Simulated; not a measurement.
# Ca2V2O6, r2SCAN +U: a self-consistent calculation at fixed positions

Program: an electronic-structure code (development build), plane waves with its own PAW datasets. The cell is a known structure type with other elements put in, at an estimated volume. It was generated, and needn't be a real material.

## Input

Lengths are in Å, energies in eV and positions fractional. Keys for the starting density, mixing and convergence are left out.

```yaml
crystal:
  lattice:
    - [3.93721548, 0.0, 3.93721548]
    - [0.0, 3.93721548, 0.0]
    - [3.93721548, 0.0, -3.93721548]
  atoms:
    - { symbol: Ca, position: [0.0, 0.0, 0.0] }
    - { symbol: Ca, position: [0.5, 0.0, 0.5] }
    - { symbol: V, position: [0.0, 0.5, 0.5], spin: 2.0 }
    - { symbol: V, position: [0.5, 0.5, 0.0], spin: 2.0 }
    - { symbol: O, position: [0.25, 0.5, 0.75] }
    - { symbol: O, position: [0.75, 0.5, 0.25] }
    - { symbol: O, position: [0.0, 0.0, 0.5] }
    - { symbol: O, position: [0.5, 0.0, 0.0] }
    - { symbol: O, position: [0.25, 0.5, 0.25] }
    - { symbol: O, position: [0.75, 0.5, 0.75] }
kpoints:
  mp_grid: { grid: [3, 5, 3], shift: [0.5, 0.0, 0.5] }
magnetization:
  spin_polarized: true
scf:
  occupations: { method: fermi_dirac }
hamiltonian:
  pseudopotentials: { kind: paw }
  xc: r2scan
  hubbard:
    projectors: all-electron-ortho-atomic
    sites: [{ species: V, l: d, u_eff: 6.44 }]
basis:
  ecutwfc: 500
```

## Result

- Free energy: -12891.7832 eV per cell, -1289.1783 eV per atom (its zero depends on the PAW datasets)
- Energy extrapolated to zero smearing: -12891.7831 eV per cell
- Valence electrons: 82
- k-points at the start of the run: 23 (the crystal's symmetry wasn't imposed)
- Spin: collinear
- Total spin moment of the cell: about 2.0 μB

Electrons near each atom are the smooth valence density's integral over a sphere (radii in Å: Ca 1.40, V 1.40, O 0.95). The spheres may overlap, only waves up to 11 Å⁻¹ are summed, and the values aren't ionic charges. The spin moments are the program's own, from other spheres that don't overlap.

| Atom | Electrons | Spin moment, μB |
|---|---|---|
| Ca 1 | 8.28 | 0.00 |
| Ca 2 | 8.28 | 0.00 |
| V 3 | 12.81 | 0.92 |
| V 4 | 12.81 | 0.92 |
| O 5 | 5.74 | -0.05 |
| O 6 | 5.74 | -0.05 |
| O 7 | 5.74 | -0.04 |
| O 8 | 5.74 | -0.04 |
| O 9 | 5.74 | -0.05 |
| O 10 | 5.74 | -0.05 |

Long-wave Fourier components of the smooth valence density, as its integral over the cell times exp(-iG·r), in electrons:

| h k l | d, Å | Re | Im |
|---|---|---|---|
| 0 1 0 | 3.937 | -15.8 | 0.00 |
| 1 0 1 | 3.937 | -15.8 | 0.00 |
| 1 0 -1 | 3.937 | -15.8 | 0.00 |
| 1 1 0 | 3.215 | -0.06 | 0.00 |
| 1 -1 0 | 3.215 | 0.06 | 0.00 |
| 0 0 2 | 2.784 | 17.0 | 0.00 |
| 1 1 1 | 2.784 | 16.9 | 0.00 |
| 1 1 -1 | 2.784 | 17.0 | 0.00 |
| 1 -1 1 | 2.784 | 17.0 | 0.00 |
| 1 -1 -1 | 2.784 | 16.9 | 0.00 |
| 2 0 0 | 2.784 | 16.9 | 0.00 |
| 1 0 2 | 2.490 | -0.07 | 0.00 |
| 1 0 -2 | 2.490 | 0.07 | 0.00 |
| 2 0 -1 | 2.490 | -0.07 | 0.00 |

This state isn't known to be the ground state.
